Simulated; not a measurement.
# SbNi3, PBE with spin-orbit coupling: a self-consistent calculation at fixed positions

Program: an electronic-structure code (development build), plane waves with its own PAW datasets. The cell is a known structure type with other elements put in, then strained and with its atoms displaced. It was generated, and needn't be a real material.

## Input

Lengths are in Å, energies in eV and positions fractional. Keys for the starting density, mixing and convergence are left out.

```yaml
crystal:
  lattice:
    - [0.000172, 3.955198, 0.060043]
    - [3.745675, 0.000172, 0.073887]
    - [1.797301, 1.916233, -3.942545]
  atoms:
    - { symbol: Sb, position: [0.999473, 0.918236, 0.029436] }
    - { symbol: Ni, position: [0.518808, 0.508485, 0.999058], spin: 2, spin_axis: [0.37936, 0.40446, -0.83216] }
    - { symbol: Ni, position: [0.73371, 0.194804, 0.570261], spin: 2, spin_axis: [0.37936, 0.40446, -0.83216] }
    - { symbol: Ni, position: [0.264185, 0.790726, 0.514173], spin: 2, spin_axis: [0.37936, 0.40446, -0.83216] }
kpoints:
  mp_grid: { grid: [5, 5, 5], shift: [0.5, 0.0, 0.0] }
magnetization:
  noncollinear: true
  spin_orbit: true
scf:
  occupations: { method: fermi_dirac }
hamiltonian:
  pseudopotentials: { kind: paw_fr }
  xc: pbe
basis:
  ecutwfc: 420
```

## Result

- Free energy: -24006.7073 eV per cell, -6001.6768 eV per atom (its zero depends on the PAW datasets)
- Energy extrapolated to zero smearing: -24006.6381 eV per cell
- Valence electrons: 69
- k-points at the start of the run: 125
- Spin: spinor wavefunctions, with every site's spin moment under 0.01 μB

Electrons near each atom are the smooth valence density's integral over a sphere (radii in Å: Sb 1.40, Ni 1.38). The spheres may overlap, only waves up to 11 Å⁻¹ are summed, and the values aren't ionic charges.

| Atom | Electrons |
|---|---|
| Sb 1 | 13.25 |
| Ni 2 | 17.66 |
| Ni 3 | 17.59 |
| Ni 4 | 17.58 |

Long-wave Fourier components of the smooth valence density, as its integral over the cell times exp(-iG·r), in electrons:

| h k l | d, Å | Re | Im |
|---|---|---|---|
| 0 0 1 | 4.006 | -3.12 | 6.00 |
| 1 0 0 | 3.589 | -7.33 | 1.74 |
| 1 0 1 | 3.503 | -6.98 | 0.45 |
| 0 1 0 | 3.443 | 2.69 | 6.02 |
| 0 1 1 | 3.342 | -8.71 | 4.60 |
| 1 -1 0 | 2.720 | -5.28 | -3.82 |
| 1 1 1 | 2.717 | -4.21 | 5.85 |
| 1 1 0 | 2.302 | 38.9 | 2.51 |
| 1 -1 1 | 2.257 | 37.0 | -11.4 |
| 1 0 -1 | 2.245 | 1.12 | 4.35 |
| 1 -1 -1 | 2.243 | 40.0 | 2.23 |
| 0 1 -1 | 2.215 | -16.2 | 1.74 |
| 1 1 2 | 2.199 | 37.5 | -11.3 |
| 1 0 2 | 2.182 | -0.20 | -4.00 |

This state isn't known to be the ground state.
